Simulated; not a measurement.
# Si4As3Sb, PBE: a self-consistent calculation at fixed positions

Program: an electronic-structure code (development build), plane waves with its own PAW datasets. The cell is a crystal's, with a point defect. It was generated, and needn't be a real material.

## Input

Lengths are in Å, energies in eV and positions fractional. Keys for the starting density, mixing and convergence are left out.

```yaml
crystal:
  lattice:
    - [-2.581356, 2.600927, 5.2235]
    - [2.611661, -2.589262, 5.23282]
    - [2.624794, 2.62338, 0.010492]
  atoms:
    - { symbol: Si, position: [0.984207, 0.979384, 0.927791] }
    - { symbol: Si, position: [0.002908, 0.50727, 0.516824] }
    - { symbol: Si, position: [0.483281, 0.97817, 0.534393] }
    - { symbol: Si, position: [0.493121, 0.502587, 0.031683] }
    - { symbol: As, position: [0.114928, 0.12205, 0.507678] }
    - { symbol: As, position: [0.120745, 0.625339, 0.936685] }
    - { symbol: As, position: [0.654638, 0.133216, 0.939926] }
    - { symbol: Sb, position: [0.628518, 0.650385, 0.503996] }
kpoints:
  mp_grid: { grid: [3, 3, 5], shift: [0.0, 0.0, 0.5] }
magnetization:
  spin_polarized: false
scf:
  occupations: { method: fermi_dirac }
  lower_state_search: "off"
hamiltonian:
  pseudopotentials: { kind: paw }
  xc: pbe
basis:
  ecutwfc: 420
```

## Result

- Free energy: -23584.3256 eV per cell, -2948.0407 eV per atom (its zero depends on the PAW datasets)
- Energy extrapolated to zero smearing: -23584.2578 eV per cell
- Valence electrons: 76
- k-points at the start of the run: 23
- Spin: not polarised

Electrons near each atom are the smooth valence density's integral over a sphere (radii in Å: Si 1.40, As 1.40, Sb 1.40). The spheres may overlap, only waves up to 11 Å⁻¹ are summed, and the values aren't ionic charges.

| Atom | Electrons |
|---|---|
| Si 1 | 4.43 |
| Si 2 | 4.26 |
| Si 3 | 4.30 |
| Si 4 | 3.94 |
| As 5 | 14.63 |
| As 6 | 14.90 |
| As 7 | 14.71 |
| Sb 8 | 14.06 |

Long-wave Fourier components of the smooth valence density, as its integral over the cell times exp(-iG·r), in electrons:

| h k l | d, Å | Re | Im |
|---|---|---|---|
| 0 1 0 | 6.016 | 1.63 | 1.64 |
| 1 0 0 | 6.002 | 3.33 | 2.10 |
| 1 1 0 | 5.228 | 1.57 | 0.76 |
| 0 0 1 | 3.711 | -0.86 | 10.4 |
| 1 -1 0 | 3.671 | -1.09 | 3.18 |
| 0 1 1 | 3.164 | -2.40 | 0.04 |
| 1 0 1 | 3.160 | -0.30 | 3.46 |
| 0 1 -1 | 3.153 | -2.45 | -1.63 |
| 1 0 -1 | 3.152 | 0.25 | 0.10 |
| 1 2 0 | 3.152 | 3.76 | -6.84 |
| 2 1 0 | 3.146 | -1.39 | 1.72 |
| 1 1 1 | 3.034 | 0.17 | 38.6 |
| 1 1 -1 | 3.018 | 13.8 | 37.0 |
| 0 2 0 | 3.008 | 0.87 | -38.3 |

This state isn't known to be the ground state.
